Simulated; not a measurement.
# O2S2Pr2Cu2, r2SCAN: a self-consistent calculation at fixed positions

Program: an electronic-structure code (development build), plane waves with its own PAW datasets. The cell is strained, with displaced atoms. It was generated, and needn't be a real material.

## Input

Lengths are in Å, energies in eV and positions fractional. Keys for the starting density, mixing and convergence are left out.

```yaml
crystal:
  lattice:
    - [4.062798, 0.086458, 0.022063]
    - [0.086458, 4.010153, -0.048558]
    - [0.047237, -0.103965, 8.676454]
  atoms:
    - { symbol: O, position: [0.809125, 0.248308, 0.002305] }
    - { symbol: O, position: [0.206545, 0.761254, 0.015644] }
    - { symbol: S, position: [0.226387, 0.259222, 0.67994] }
    - { symbol: S, position: [0.739019, 0.756205, 0.371693] }
    - { symbol: Pr, position: [0.215198, 0.221491, 0.143412] }
    - { symbol: Pr, position: [0.76332, 0.779141, 0.86545] }
    - { symbol: Cu, position: [0.738084, 0.246123, 0.492802] }
    - { symbol: Cu, position: [0.293433, 0.775487, 0.5101] }
kpoints:
  mp_grid: { grid: [5, 5, 2], shift: [0.5, 0.5, 0.0] }
magnetization:
  spin_polarized: false
scf:
  occupations: { method: fermi_dirac }
  lower_state_search: standard
hamiltonian:
  pseudopotentials: { kind: paw }
  xc: r2scan
basis:
  ecutwfc: 500
```

## Result

- Free energy: -30117.0849 eV per cell, -3764.6356 eV per atom (its zero depends on the PAW datasets)
- Energy extrapolated to zero smearing: -30116.7609 eV per cell
- Valence electrons: 88
- k-points at the start of the run: 26
- Spin: not polarised

Electrons near each atom are the smooth valence density's integral over a sphere (radii in Å: O 0.95, S 1.32, Pr 1.40, Cu 1.40). The spheres may overlap, only waves up to 11 Å⁻¹ are summed, and the values aren't ionic charges.

| Atom | Electrons |
|---|---|
| O 1 | 5.79 |
| O 2 | 5.77 |
| S 3 | 5.36 |
| S 4 | 5.56 |
| Pr 5 | 10.63 |
| Pr 6 | 10.46 |
| Cu 7 | 18.65 |
| Cu 8 | 18.65 |

Long-wave Fourier components of the smooth valence density, as its integral over the cell times exp(-iG·r), in electrons:

| h k l | d, Å | Re | Im |
|---|---|---|---|
| 0 0 1 | 8.674 | -16.3 | 0.28 |
| 0 0 2 | 4.337 | 37.8 | -0.68 |
| 1 0 0 | 4.060 | 0.38 | 0.54 |
| 0 1 0 | 4.006 | 6.13 | -0.26 |
| 1 0 1 | 3.693 | 6.17 | -1.74 |
| 0 1 -1 | 3.672 | 5.39 | -0.24 |
| 1 0 -1 | 3.661 | 13.7 | -0.76 |
| 0 1 1 | 3.604 | -7.00 | -0.64 |
| 1 0 2 | 2.981 | -21.9 | 1.53 |
| 0 1 -2 | 2.979 | 14.3 | 1.89 |
| 1 0 -2 | 2.947 | 16.3 | 3.63 |
| 1 1 0 | 2.915 | 20.8 | -6.31 |
| 0 1 2 | 2.908 | -8.18 | 1.67 |
| 0 0 3 | 2.891 | -24.6 | -2.27 |

This state isn't known to be the ground state.
